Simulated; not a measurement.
# Ti2Nd4Cu4, PBE: a self-consistent calculation at fixed positions

Program: an electronic-structure code (development build), plane waves with its own PAW datasets. The cell is a known structure type with other elements put in, at an estimated volume. It was generated, and needn't be a real material.

## Input

Lengths are in Å, energies in eV and positions fractional. Keys for the starting density, mixing and convergence are left out.

```yaml
crystal:
  lattice:
    - [7.41485595, 0.0, 0.0]
    - [0.0, 7.41485595, 0.0]
    - [0.0, 0.0, 3.7359668]
  atoms:
    - { symbol: Ti, position: [0.0, 0.0, 0.0], spin: 1.0 }
    - { symbol: Ti, position: [0.5, 0.5, 0.0], spin: 1.0 }
    - { symbol: Nd, position: [0.17621, 0.67621, 0.5], spin: 3.0 }
    - { symbol: Nd, position: [0.32379, 0.17621, 0.5], spin: 3.0 }
    - { symbol: Nd, position: [0.82379, 0.32379, 0.5], spin: 3.0 }
    - { symbol: Nd, position: [0.67621, 0.82379, 0.5], spin: 3.0 }
    - { symbol: Cu, position: [0.3815, 0.8815, 0.0], spin: 1.0 }
    - { symbol: Cu, position: [0.1185, 0.3815, 0.0], spin: 1.0 }
    - { symbol: Cu, position: [0.6185, 0.1185, 0.0], spin: 1.0 }
    - { symbol: Cu, position: [0.8815, 0.6185, 0.0], spin: 1.0 }
kpoints:
  mp_grid: { grid: [3, 3, 5], shift: [0.0, 0.0, 0.5] }
magnetization:
  spin_polarized: true
scf:
  occupations: { method: fermi_dirac }
hamiltonian:
  pseudopotentials: { kind: paw }
  xc: pbe
basis:
  ecutwfc: 420
```

## Result

- Free energy: -60823.1021 eV per cell, -6082.3102 eV per atom (its zero depends on the PAW datasets)
- Energy extrapolated to zero smearing: -60822.7072 eV per cell
- Valence electrons: 156
- k-points at the start of the run: 23 (the crystal's symmetry wasn't imposed)
- Spin: collinear
- Total spin moment of the cell: about 17.9 μB

Electrons near each atom are the smooth valence density's integral over a sphere (radii in Å: Ti 1.40, Nd 1.40, Cu 1.40). The spheres may overlap, only waves up to 11 Å⁻¹ are summed, and the values aren't ionic charges. The spin moments are the program's own, from other spheres that don't overlap.

| Atom | Electrons | Spin moment, μB |
|---|---|---|
| Ti 1 | 10.65 | 1.14 |
| Ti 2 | 10.65 | 1.14 |
| Nd 3 | 11.65 | 3.27 |
| Nd 4 | 11.65 | 3.27 |
| Nd 5 | 11.65 | 3.27 |
| Nd 6 | 11.65 | 3.27 |
| Cu 7 | 18.70 | 0.03 |
| Cu 8 | 18.70 | 0.03 |
| Cu 9 | 18.70 | 0.03 |
| Cu 10 | 18.70 | 0.03 |

Long-wave Fourier components of the smooth valence density, as its integral over the cell times exp(-iG·r), in electrons:

| h k l | d, Å | Re | Im |
|---|---|---|---|
| 1 1 0 | 5.243 | -25.9 | 0.00 |
| 1 -1 0 | 5.243 | -25.9 | 0.00 |
| 0 0 1 | 3.736 | 47.1 | 0.00 |
| 0 2 0 | 3.707 | 2.15 | 0.00 |
| 2 0 0 | 3.707 | 2.15 | 0.00 |
| 1 2 0 | 3.316 | 19.9 | 0.00 |
| 1 -2 0 | 3.316 | -19.9 | 0.00 |
| 2 1 0 | 3.316 | -19.9 | 0.00 |
| 2 -1 0 | 3.316 | 19.9 | 0.00 |
| 1 1 1 | 3.043 | -11.7 | 0.00 |
| 1 1 -1 | 3.043 | -11.7 | 0.00 |
| 1 -1 1 | 3.043 | -11.7 | 0.00 |
| 1 -1 -1 | 3.043 | -11.7 | 0.00 |
| 0 2 1 | 2.632 | 30.5 | 0.00 |

This state isn't known to be the ground state. An open f shell has many self-consistent states, and a run often ends in a higher one.
